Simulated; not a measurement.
# VC, PBE: a self-consistent calculation at fixed positions

Program: an electronic-structure code (development build), plane waves with its own PAW datasets. The cell is a known structure type with other elements put in, then strained and with its atoms displaced. It was generated, and needn't be a real material.

## Input

Lengths are in Å, energies in eV and positions fractional. Keys for the starting density, mixing and convergence are left out.

```yaml
crystal:
  lattice:
    - [-0.032943, 2.086534, 2.072874]
    - [2.083021, -0.027122, 2.067052]
    - [2.051043, 2.048733, 0.004857]
  atoms:
    - { symbol: V, position: [0.890251, 0.060604, 0.088834] }
    - { symbol: C, position: [0.44243, 0.483791, 0.561916] }
kpoints:
  mp_grid: { grid: [7, 7, 7], shift: [0.0, 0.0, 0.0] }
magnetization:
  spin_polarized: false
scf:
  occupations: { method: fermi_dirac }
  lower_state_search: "off"
hamiltonian:
  pseudopotentials: { kind: paw }
  xc: pbe
basis:
  ecutwfc: 420
```

## Result

- Free energy: -3163.9457 eV per cell, -1581.9728 eV per atom (its zero depends on the PAW datasets)
- Energy extrapolated to zero smearing: -3163.9253 eV per cell
- Valence electrons: 17
- k-points at the start of the run: 172
- Spin: not polarised

Electrons near each atom are the smooth valence density's integral over a sphere (radii in Å: V 1.40, C 1.06). The spheres may overlap, only waves up to 11 Å⁻¹ are summed, and the values aren't ionic charges.

| Atom | Electrons |
|---|---|
| V 1 | 13.20 |
| C 2 | 4.08 |

Long-wave Fourier components of the smooth valence density, as the integral over the cell of the density times exp(-iG·r), in electrons:

| h k l | d, Å | Re | Im |
|---|---|---|---|
| 1 0 0 | 2.428 | 3.66 | 3.82 |
| 0 1 0 | 2.419 | 4.65 | -2.81 |
| 1 1 1 | 2.377 | 4.87 | -1.85 |
| 0 0 1 | 2.370 | 4.15 | -2.96 |
| 0 1 1 | 2.083 | 4.81 | -5.14 |
| 1 0 1 | 2.080 | 7.24 | 0.74 |
| 1 1 0 | 2.067 | 6.80 | 2.39 |
| 1 -1 0 | 1.495 | 2.22 | 3.30 |
| 2 1 1 | 1.470 | 3.62 | 1.70 |
| 1 0 -1 | 1.468 | 1.44 | 3.62 |
| 1 2 1 | 1.467 | 3.28 | -1.97 |
| 0 1 -1 | 1.463 | 3.85 | 0.84 |
| 1 1 2 | 1.450 | 2.77 | -2.60 |
| 2 0 1 | 1.267 | 1.61 | 1.86 |

This state isn't known to be the ground state.
